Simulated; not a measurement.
# O8B4Sn2La2, r2SCAN: a self-consistent calculation at fixed positions

Program: an electronic-structure code (development build), plane waves with its own PAW datasets. The cell is a known structure type with other elements put in, at an estimated volume. It was generated, and needn't be a real material.

## Input

Lengths are in Å, energies in eV and positions fractional. Keys for the starting density, mixing and convergence are left out.

```yaml
crystal:
  lattice:
    - [4.24786, 0.0, 0.0]
    - [2.040281, 6.320237, 0.0]
    - [0.109286, 1.154441, 8.135567]
  atoms:
    - { symbol: O, position: [0.5232, 0.6249, 0.1813] }
    - { symbol: O, position: [0.4768, 0.3751, 0.8187] }
    - { symbol: B, position: [0.4369, 0.4376, 0.1923] }
    - { symbol: B, position: [0.5631, 0.5624, 0.8077] }
    - { symbol: O, position: [0.6348, 0.2359, 0.2072] }
    - { symbol: O, position: [0.3652, 0.7641, 0.7928] }
    - { symbol: B, position: [0.8375, 0.6491, 0.1466] }
    - { symbol: B, position: [0.1625, 0.3509, 0.8534] }
    - { symbol: O, position: [0.1009, 0.464, 0.1761] }
    - { symbol: O, position: [0.8991, 0.536, 0.8239] }
    - { symbol: O, position: [0.8383, 0.8465, 0.081] }
    - { symbol: O, position: [0.1617, 0.1535, 0.919] }
    - { symbol: Sn, position: [0.853, 0.79676, 0.45737] }
    - { symbol: Sn, position: [0.147, 0.20324, 0.54263] }
    - { symbol: La, position: [0.21524, 0.03111, 0.22261] }
    - { symbol: La, position: [0.78476, 0.96889, 0.77739] }
kpoints:
  mp_grid: { grid: [5, 3, 3], shift: [0.5, 0.0, 0.5] }
magnetization:
  spin_polarized: false
scf:
  occupations: { method: fermi_dirac, width: 0.059 }
  lower_state_search: "off"
hamiltonian:
  pseudopotentials: { kind: paw }
  xc: r2scan
basis:
  ecutwfc: 500
```

## Result

- Free energy: -29796.2193 eV per cell, -1862.2637 eV per atom (its zero depends on the PAW datasets)
- Energy extrapolated to zero smearing: -29796.1844 eV per cell
- Valence electrons: 110
- k-points at the start of the run: 23
- Spin: not polarised

Electrons near each atom are the smooth valence density's integral over a sphere (radii in Å: O 0.95, B 1.15, Sn 1.40, La 1.40). The spheres may overlap, only waves up to 11 Å⁻¹ are summed, and the values aren't ionic charges.

| Atom | Electrons |
|---|---|
| O 1 | 6.05 |
| O 2 | 6.05 |
| B 3 | 5.36 |
| B 4 | 5.36 |
| O 5 | 5.93 |
| O 6 | 5.93 |
| B 7 | 5.28 |
| B 8 | 5.28 |
| O 9 | 6.08 |
| O 10 | 6.08 |
| O 11 | 5.91 |
| O 12 | 5.91 |
| Sn 13 | 12.30 |
| Sn 14 | 12.30 |
| La 15 | 8.23 |
| La 16 | 8.23 |

Long-wave Fourier components of the smooth valence density, as its integral over the cell times exp(-iG·r), in electrons:

| h k l | d, Å | Re | Im |
|---|---|---|---|
| 0 0 1 | 8.136 | 6.65 | 0.00 |
| 0 1 0 | 6.258 | 4.97 | 0.00 |
| 0 1 1 | 5.335 | -6.39 | 0.00 |
| 0 1 -1 | 4.654 | -11.3 | 0.00 |
| 0 0 2 | 4.068 | -13.6 | 0.00 |
| 1 0 0 | 4.040 | 10.1 | 0.00 |
| 1 1 0 | 4.003 | -12.7 | 0.00 |
| 1 1 1 | 3.679 | 9.64 | 0.00 |
| 1 0 -1 | 3.664 | -10.5 | 0.00 |
| 0 1 2 | 3.653 | 7.27 | 0.00 |
| 1 0 1 | 3.575 | -5.87 | 0.00 |
| 1 1 -1 | 3.510 | 2.92 | 0.00 |
| 0 1 -2 | 3.211 | 12.8 | 0.00 |
| 0 2 0 | 3.129 | -9.35 | 0.00 |

This state isn't known to be the ground state.
